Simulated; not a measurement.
# Ga2Ni4Hf2Ti3Co3Sn3, PBE: a self-consistent calculation at fixed positions

Program: an electronic-structure code (development build), plane waves with its own PAW datasets. The cell is a stack of two films. It was generated, and needn't be a real material.

## Input

Lengths are in Å, energies in eV and positions fractional. Keys for the starting density, mixing and convergence are left out.

```yaml
crystal:
  lattice:
    - [4.311338, -0.17046, 0.003153]
    - [2.303291, -3.797748, -0.061004]
    - [0.013593, 0.311536, 18.492423]
  atoms:
    - { symbol: Ga, position: [0.119398, 0.857277, 0.168487] }
    - { symbol: Ga, position: [0.466805, 0.194986, 0.358621] }
    - { symbol: Ni, position: [0.108381, 0.882931, 0.025483] }
    - { symbol: Ni, position: [0.433946, 0.208769, 0.216045] }
    - { symbol: Ni, position: [0.758074, 0.519949, 0.117599] }
    - { symbol: Ni, position: [0.10986, 0.870975, 0.308945] }
    - { symbol: Hf, position: [0.440637, 0.195779, 0.070825] }
    - { symbol: Hf, position: [0.752552, 0.529569, 0.265512] }
    - { symbol: Ti, position: [0.421274, 0.429869, 0.503992] }
    - { symbol: Ti, position: [0.791664, 0.720388, 0.69142] }
    - { symbol: Ti, position: [0.068714, 0.097051, 0.882296] }
    - { symbol: Co, position: [0.07025, 0.089378, 0.456869] }
    - { symbol: Co, position: [0.387958, 0.463843, 0.64687] }
    - { symbol: Co, position: [0.755686, 0.754663, 0.831556] }
    - { symbol: Sn, position: [0.754734, 0.761193, 0.557357] }
    - { symbol: Sn, position: [0.070049, 0.11825, 0.735648] }
    - { symbol: Sn, position: [0.401298, 0.443045, 0.923099] }
kpoints:
  mp_grid: { grid: [5, 5, 1], shift: [0.5, 0.0, 0.0] }
magnetization:
  spin_polarized: false
scf:
  occupations: { method: fermi_dirac }
  lower_state_search: "off"
hamiltonian:
  pseudopotentials: { kind: paw }
  xc: pbe
basis:
  ecutwfc: 420
```

## Result

- Free energy: -103316.5102 eV per cell, -6077.4418 eV per atom (its zero depends on the PAW datasets)
- Energy extrapolated to zero smearing: -103316.2824 eV per cell
- Valence electrons: 279
- k-points at the start of the run: 13
- Spin: not polarised

Electrons near each atom are the smooth valence density's integral over a sphere (radii in Å: Ga 1.40, Ni 1.38, Hf 1.40, Ti 1.40, Co 1.39, Sn 1.40). The spheres may overlap, only waves up to 11 Å⁻¹ are summed, and the values aren't ionic charges.

| Atom | Electrons |
|---|---|
| Ga 1 | 12.30 |
| Ga 2 | 12.05 |
| Ni 3 | 17.77 |
| Ni 4 | 17.85 |
| Ni 5 | 17.76 |
| Ni 6 | 17.82 |
| Hf 7 | 24.12 |
| Hf 8 | 24.13 |
| Ti 9 | 11.00 |
| Ti 10 | 11.34 |
| Ti 11 | 11.11 |
| Co 12 | 16.39 |
| Co 13 | 16.63 |
| Co 14 | 16.49 |
| Sn 15 | 12.52 |
| Sn 16 | 12.51 |
| Sn 17 | 12.60 |

Long-wave Fourier components of the smooth valence density, as its integral over the cell times exp(-iG·r), in electrons:

| h k l | d, Å | Re | Im |
|---|---|---|---|
| 0 0 1 | 18.485 | 19.6 | -38.9 |
| 0 0 2 | 9.242 | -18.8 | -21.6 |
| 0 0 3 | 6.162 | 0.33 | 3.62 |
| 0 0 4 | 4.621 | 5.53 | -19.0 |
| 1 1 0 | 3.854 | 7.89 | 5.82 |
| 1 1 -1 | 3.784 | 3.48 | 12.0 |
| 1 1 1 | 3.762 | -7.21 | -8.23 |
| 0 1 0 | 3.702 | 2.36 | -5.20 |
| 0 0 5 | 3.697 | -43.2 | -40.9 |
| 0 1 -1 | 3.654 | 24.0 | 3.06 |
| 0 1 1 | 3.607 | -10.4 | -5.67 |
| 1 0 0 | 3.598 | -4.03 | -6.94 |
| 1 1 -2 | 3.576 | 4.54 | 7.95 |
| 1 0 1 | 3.544 | -8.47 | 6.18 |

This state isn't known to be the ground state.
